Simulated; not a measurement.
# Ta2O6Ag2, revPBE: a self-consistent calculation at fixed positions

Program: an electronic-structure code (development build), plane waves with its own PAW datasets. The cell is a slab in vacuum. It was generated, and needn't be a real material.

## Input

Lengths are in Å, energies in eV and positions fractional. Keys for the starting density, mixing and convergence are left out.

```yaml
crystal:
  lattice:
    - [5.473172, 0.0, 0.0]
    - [-2.827071, 4.614865, 0.0]
    - [0.0, 0.0, 20.51087614]
  atoms:
    - { symbol: Ta, position: [0.956861, 0.057615, 0.41441428] }
    - { symbol: Ta, position: [0.315862, 0.738921, 0.52716464] }
    - { symbol: O, position: [0.554278, 0.085486, 0.58558572] }
    - { symbol: O, position: [0.983799, 0.617705, 0.58383319] }
    - { symbol: O, position: [0.448145, 0.500599, 0.58382472] }
    - { symbol: O, position: [0.631882, 0.813583, 0.47180048] }
    - { symbol: O, position: [0.097009, 0.405322, 0.47516617] }
    - { symbol: O, position: [0.187867, 0.936919, 0.47167728] }
    - { symbol: Ag, position: [0.986989, 0.069951, 0.5790014] }
    - { symbol: Ag, position: [0.632652, 0.382704, 0.46912933] }
kpoints:
  mp_grid: { grid: [4, 4, 1], shift: [0.5, 0.0, 0.0] }
magnetization:
  spin_polarized: false
scf:
  occupations: { method: gaussian, width: 0.1876 }
  lower_state_search: "off"
hamiltonian:
  pseudopotentials: { kind: paw }
  xc: revpbe
efield:
  axis: 3
  dipole_correction: true
  amplitude: -0.014
basis:
  ecutwfc: 420
```

## Result

- Free energy: -38479.3447 eV per cell, -3847.9345 eV per atom (its zero depends on the PAW datasets)
- Energy extrapolated to zero smearing: -38479.2498 eV per cell
- Valence electrons: 100
- k-points at the start of the run: 8
- Spin: not polarised

Electrons near each atom are the smooth valence density's integral over a sphere (radii in Å: Ta 1.40, O 0.95, Ag 1.40). The spheres may overlap, only waves up to 11 Å⁻¹ are summed, and the values aren't ionic charges.

| Atom | Electrons |
|---|---|
| Ta 1 | 11.08 |
| Ta 2 | 12.13 |
| O 3 | 5.46 |
| O 4 | 5.50 |
| O 5 | 5.42 |
| O 6 | 5.76 |
| O 7 | 5.74 |
| O 8 | 5.72 |
| Ag 9 | 17.75 |
| Ag 10 | 17.86 |

Long-wave Fourier components of the smooth valence density, as the integral over the cell of the density times exp(-iG·r), in electrons:

| h k l | d, Å | Re | Im |
|---|---|---|---|
| 0 0 1 | 20.511 | -91.6 | 7.12 |
| 0 0 2 | 10.255 | 68.9 | -11.5 |
| 0 0 3 | 6.837 | -39.5 | 11.1 |
| 0 0 4 | 5.128 | 11.5 | -5.14 |
| 1 -1 0 | 4.748 | 9.31 | 2.96 |
| 1 0 0 | 4.667 | 8.16 | 3.54 |
| 1 -1 1 | 4.626 | -9.56 | -2.58 |
| 1 -1 -1 | 4.626 | -4.92 | -1.10 |
| 0 1 0 | 4.615 | 8.24 | -6.42 |
| 1 0 1 | 4.551 | -2.56 | -1.46 |
| 1 0 -1 | 4.551 | -9.20 | -4.31 |
| 0 1 1 | 4.502 | -7.75 | 6.83 |
| 0 1 -1 | 4.502 | -4.34 | 3.69 |
| 1 -1 2 | 4.309 | 6.60 | 0.10 |

This state isn't known to be the ground state.
